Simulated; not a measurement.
# Cs2Zr2Ag2Se6, r2SCAN: a self-consistent calculation at fixed positions

Program: an electronic-structure code (development build), plane waves with its own PAW datasets. The cell is a known structure type with other elements put in, at an estimated volume. It was generated, and needn't be a real material.

## Input

Lengths are in Å, energies in eV and positions fractional. Keys for the starting density, mixing and convergence are left out.

```yaml
crystal:
  lattice:
    - [3.936942, 0.0, 0.0]
    - [1.968471, -7.989381, 0.0]
    - [0.0, 0.0, -10.303835]
  atoms:
    - { symbol: Cs, position: [0.74457, 0.51086, 0.75] }
    - { symbol: Cs, position: [0.25543, 0.48914, 0.25] }
    - { symbol: Zr, position: [0.0, 0.0, 0.0] }
    - { symbol: Zr, position: [0.0, 0.0, 0.5] }
    - { symbol: Ag, position: [0.46521, 0.06958, 0.75] }
    - { symbol: Ag, position: [0.53479, 0.93042, 0.25] }
    - { symbol: Se, position: [0.38538, 0.22924, 0.9511] }
    - { symbol: Se, position: [0.61462, 0.77076, 0.4511] }
    - { symbol: Se, position: [0.61462, 0.77076, 0.0489] }
    - { symbol: Se, position: [0.38538, 0.22924, 0.5489] }
    - { symbol: Se, position: [0.05833, 0.88334, 0.75] }
    - { symbol: Se, position: [0.94167, 0.11666, 0.25] }
kpoints:
  mp_grid: { grid: [5, 3, 2], shift: [0.0, 0.0, 0.0] }
magnetization:
  spin_polarized: false
scf:
  occupations: { method: fermi_dirac, width: 0.0424 }
  lower_state_search: "off"
hamiltonian:
  pseudopotentials: { kind: paw }
  xc: r2scan
basis:
  ecutwfc: 500
```

## Result

- Free energy: -67852.8191 eV per cell, -5654.4016 eV per atom (its zero depends on the PAW datasets)
- Energy extrapolated to zero smearing: -67852.8189 eV per cell
- Valence electrons: 176
- k-points at the start of the run: 16
- Spin: not polarised

Electrons near each atom are the smooth valence density's integral over a sphere (radii in Å: Cs 1.40, Zr 1.40, Ag 1.40, Se 1.40). The spheres may overlap, only waves up to 11 Å⁻¹ are summed, and the values aren't ionic charges.

| Atom | Electrons |
|---|---|
| Cs 1 | 6.72 |
| Cs 2 | 6.72 |
| Zr 3 | 9.84 |
| Zr 4 | 9.84 |
| Ag 5 | 18.45 |
| Ag 6 | 18.45 |
| Se 7 | 15.21 |
| Se 8 | 15.21 |
| Se 9 | 15.21 |
| Se 10 | 15.21 |
| Se 11 | 15.31 |
| Se 12 | 15.31 |

Long-wave Fourier components of the smooth valence density, as its integral over the cell times exp(-iG·r), in electrons:

| h k l | d, Å | Re | Im |
|---|---|---|---|
| 0 1 0 | 7.989 | 68.7 | 0.00 |
| 0 1 1 | 6.314 | 11.6 | 0.00 |
| 0 1 -1 | 6.314 | -11.6 | 0.00 |
| 0 0 2 | 5.152 | -8.86 | 0.00 |
| 0 1 2 | 4.330 | -15.6 | 0.00 |
| 0 1 -2 | 4.330 | -15.6 | 0.00 |
| 0 2 0 | 3.995 | -3.34 | 0.00 |
| 1 0 0 | 3.823 | -28.4 | 0.00 |
| 1 1 0 | 3.823 | -28.4 | 0.00 |
| 0 2 1 | 3.725 | 2.45 | 0.00 |
| 0 2 -1 | 3.725 | -2.45 | 0.00 |
| 1 0 1 | 3.584 | 16.4 | 0.00 |
| 1 0 -1 | 3.584 | -16.4 | 0.00 |
| 1 1 1 | 3.584 | -16.4 | 0.00 |

This state isn't known to be the ground state.
